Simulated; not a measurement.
# K2Yb2S4, PBE: a self-consistent calculation at fixed positions

Program: an electronic-structure code (development build), plane waves with its own PAW datasets. The cell is strained, with displaced atoms. It was generated, and needn't be a real material.

## Input

Lengths are in Å, energies in eV and positions fractional. Keys for the starting density, mixing and convergence are left out.

```yaml
crystal:
  lattice:
    - [6.021348, 3.528287, 0.031237]
    - [-1.925805, 3.387453, -0.047147]
    - [0.031268, -2.340153, 6.98596]
  atoms:
    - { symbol: K, position: [0.003744, 0.952204, 0.989812], spin: 0.0 }
    - { symbol: K, position: [0.546506, 0.547604, 0.003396], spin: 0.0 }
    - { symbol: Yb, position: [0.271671, 0.770232, 0.496605], spin: 1.0 }
    - { symbol: Yb, position: [0.782526, 0.2751, 0.508094], spin: 1.0 }
    - { symbol: S, position: [0.111285, 0.351105, 0.705813], spin: 0.0 }
    - { symbol: S, position: [0.612539, 0.875591, 0.664637], spin: 0.0 }
    - { symbol: S, position: [0.417393, 0.167621, 0.282381], spin: 0.0 }
    - { symbol: S, position: [0.892357, 0.646353, 0.285872], spin: 0.0 }
kpoints:
  mp_grid: { grid: [3, 5, 3], shift: [0.0, 0.5, 0.0] }
magnetization:
  spin_polarized: true
scf:
  occupations: { method: fermi_dirac }
hamiltonian:
  pseudopotentials: { kind: paw }
  xc: pbe
basis:
  ecutwfc: 420
```

## Result

- Free energy: -34285.8785 eV per cell, -4285.7348 eV per atom (its zero depends on the PAW datasets)
- Energy extrapolated to zero smearing: -34285.7040 eV per cell
- Valence electrons: 90
- k-points at the start of the run: 23
- Spin: collinear
- Total spin moment of the cell: about 1.4 μB

Electrons near each atom are the smooth valence density's integral over a sphere (radii in Å: K 1.40, Yb 1.40, S 1.32). The spheres may overlap, only waves up to 11 Å⁻¹ are summed, and the values aren't ionic charges. The spin moments are the program's own, from other spheres that don't overlap.

| Atom | Electrons | Spin moment, μB |
|---|---|---|
| K 1 | 7.91 | 0.00 |
| K 2 | 7.91 | 0.00 |
| Yb 3 | 22.04 | 0.50 |
| Yb 4 | 22.14 | 0.53 |
| S 5 | 5.45 | 0.05 |
| S 6 | 5.49 | 0.07 |
| S 7 | 5.35 | 0.09 |
| S 8 | 5.40 | 0.07 |

Long-wave Fourier components of the smooth valence density, as its integral over the cell times exp(-iG·r), in electrons:

| h k l | d, Å | Re | Im |
|---|---|---|---|
| 0 0 1 | 6.966 | -34.6 | 0.23 |
| 1 0 0 | 6.893 | 1.37 | 2.52 |
| 1 0 -1 | 5.332 | 0.27 | -0.53 |
| 1 0 1 | 4.558 | -0.80 | 2.72 |
| 0 1 -1 | 3.776 | -1.67 | 2.09 |
| 0 1 0 | 3.728 | -0.54 | 2.96 |
| 0 0 2 | 3.483 | 36.1 | -2.53 |
| 2 0 0 | 3.447 | -19.2 | 7.88 |
| 1 1 -1 | 3.385 | -22.7 | 8.27 |
| 1 -1 0 | 3.325 | -23.8 | -0.74 |
| 1 0 -2 | 3.324 | -2.32 | 0.30 |
| 2 0 -1 | 3.300 | 30.6 | -12.1 |
| 1 -1 1 | 3.243 | 33.3 | -4.15 |
| 1 1 0 | 3.235 | 30.6 | -10.7 |

This state isn't known to be the ground state.
